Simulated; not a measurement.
# Ru2B4, PBE: a self-consistent calculation at fixed positions

Program: an electronic-structure code (development build), plane waves with its own PAW datasets. The cell is a known structure type with other elements put in, at an estimated volume. It was generated, and needn't be a real material.

## Input

Lengths are in Å, energies in eV and positions fractional. Keys for the starting density, mixing and convergence are left out.

```yaml
crystal:
  lattice:
    - [4.69049755, 0.0, 0.0]
    - [0.0, 2.87598451, 0.0]
    - [0.0, 0.0, 4.10168197]
  atoms:
    - { symbol: Ru, position: [0.25, 0.25, 0.1535] }
    - { symbol: Ru, position: [0.75, 0.75, 0.8465] }
    - { symbol: B, position: [0.058, 0.25, 0.632] }
    - { symbol: B, position: [0.442, 0.25, 0.632] }
    - { symbol: B, position: [0.558, 0.75, 0.368] }
    - { symbol: B, position: [0.942, 0.75, 0.368] }
kpoints:
  mp_grid: { grid: [4, 6, 5], shift: [0.0, 0.5, 0.5] }
magnetization:
  spin_polarized: false
scf:
  occupations: { method: fermi_dirac }
hamiltonian:
  pseudopotentials: { kind: paw }
  xc: pbe
basis:
  ecutwfc: 420
```

## Result

- Free energy: -12382.7238 eV per cell, -2063.7873 eV per atom (its zero depends on the PAW datasets)
- Energy extrapolated to zero smearing: -12382.6948 eV per cell
- Valence electrons: 44
- k-points at the start of the run: 27
- Spin: not polarised

Electrons near each atom are the smooth valence density's integral over a sphere (radii in Å: Ru 1.40, B 1.15). The spheres may overlap, only waves up to 11 Å⁻¹ are summed, and the values aren't ionic charges.

| Atom | Electrons |
|---|---|
| Ru 1 | 15.65 |
| Ru 2 | 15.65 |
| B 3 | 3.27 |
| B 4 | 3.27 |
| B 5 | 3.27 |
| B 6 | 3.27 |

Long-wave Fourier components of the smooth valence density, as its integral over the cell times exp(-iG·r), in electrons:

| h k l | d, Å | Re | Im |
|---|---|---|---|
| 0 0 1 | 4.102 | 8.36 | 0.00 |
| 1 0 1 | 3.088 | -14.7 | 0.00 |
| 1 0 -1 | 3.088 | 14.7 | 0.00 |
| 1 1 0 | 2.452 | -16.8 | 0.00 |
| 1 -1 0 | 2.452 | 16.8 | 0.00 |
| 0 1 1 | 2.355 | -9.64 | 0.00 |
| 0 1 -1 | 2.355 | 9.64 | 0.00 |
| 2 0 0 | 2.345 | -12.1 | 0.00 |
| 1 1 1 | 2.104 | -6.42 | 0.00 |
| 1 1 -1 | 2.104 | -6.42 | 0.00 |
| 1 -1 1 | 2.104 | 6.42 | 0.00 |
| 1 -1 -1 | 2.104 | 6.42 | 0.00 |
| 0 0 2 | 2.051 | -4.62 | 0.00 |
| 2 0 1 | 2.036 | -7.75 | 0.00 |

This state isn't known to be the ground state.
